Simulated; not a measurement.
# Al3Tm2Si2, PBE +U: a self-consistent calculation at fixed positions

Program: an electronic-structure code (development build), plane waves with its own PAW datasets. The cell is strained, with displaced atoms. It was generated, and needn't be a real material.

## Input

Lengths are in Å, energies in eV and positions fractional. Keys for the starting density, mixing and convergence are left out.

```yaml
crystal:
  lattice:
    - [-0.040488, 4.023549, 0.000774]
    - [4.948671, -2.062518, -0.098552]
    - [1.292822, -0.013259, -6.46746]
  atoms:
    - { symbol: Al, position: [0.968962, 0.005354, 0.000459], spin: 0.0 }
    - { symbol: Tm, position: [0.571271, 0.251697, 0.687414], spin: 2.0 }
    - { symbol: Tm, position: [0.323806, 0.766426, 0.322304], spin: 2.0 }
    - { symbol: Al, position: [0.288831, 0.625148, 0.864189], spin: 0.0 }
    - { symbol: Al, position: [0.695992, 0.385713, 0.112873], spin: 0.0 }
    - { symbol: Si, position: [0.070552, 0.170892, 0.347223], spin: 0.0 }
    - { symbol: Si, position: [0.921888, 0.797602, 0.637498], spin: 0.0 }
kpoints:
  mp_grid: { grid: [5, 4, 3], shift: [0.5, 0.0, 0.5] }
magnetization:
  spin_polarized: true
scf:
  occupations: { method: fermi_dirac }
hamiltonian:
  pseudopotentials: { kind: paw }
  xc: pbe
  hubbard:
    projectors: all-electron-ortho-atomic
    sites: [{ species: Tm, l: f, u_eff: 6.95 }]
basis:
  ecutwfc: 420
```

## Result

- Free energy: -28707.6333 eV per cell, -4101.0905 eV per atom (its zero depends on the PAW datasets)
- Energy extrapolated to zero smearing: -28707.5916 eV per cell
- Valence electrons: 63
- k-points at the start of the run: 31
- Spin: collinear
- Total spin moment of the cell: about 4.0 μB

Electrons near each atom are the smooth valence density's integral over a sphere (radii in Å: Al 1.40, Tm 1.40, Si 1.40). The spheres may overlap, only waves up to 11 Å⁻¹ are summed, and the values aren't ionic charges. The spin moments are the program's own, from other spheres that don't overlap.

| Atom | Electrons | Spin moment, μB |
|---|---|---|
| Al 1 | 2.17 | 0.00 |
| Tm 2 | 20.90 | 2.00 |
| Tm 3 | 20.90 | 1.98 |
| Al 4 | 2.24 | 0.00 |
| Al 5 | 2.21 | 0.00 |
| Si 6 | 3.57 | -0.01 |
| Si 7 | 3.67 | -0.01 |

Long-wave Fourier components of the smooth valence density, as its integral over the cell times exp(-iG·r), in electrons:

| h k l | d, Å | Re | Im |
|---|---|---|---|
| 0 0 1 | 6.440 | -15.6 | 0.56 |
| 0 1 0 | 4.813 | 2.93 | 0.12 |
| 0 1 1 | 4.328 | 27.4 | -3.72 |
| 1 -1 0 | 3.738 | -21.0 | -9.79 |
| 1 0 0 | 3.686 | -19.8 | -7.80 |
| 0 1 -1 | 3.510 | -29.1 | 0.91 |
| 1 -1 -1 | 3.357 | -11.3 | -3.72 |
| 1 0 1 | 3.320 | -12.1 | -3.31 |
| 0 0 2 | 3.220 | -21.4 | 1.26 |
| 1 -1 1 | 3.122 | 27.1 | 10.2 |
| 1 0 -1 | 3.091 | 26.7 | 10.6 |
| 0 1 2 | 2.991 | -22.5 | 3.11 |
| 1 -1 -2 | 2.547 | 26.0 | 11.9 |
| 1 -2 0 | 2.533 | 16.2 | 7.81 |

This state isn't known to be the ground state. An open f shell has many self-consistent states, and a run often ends in a higher one.
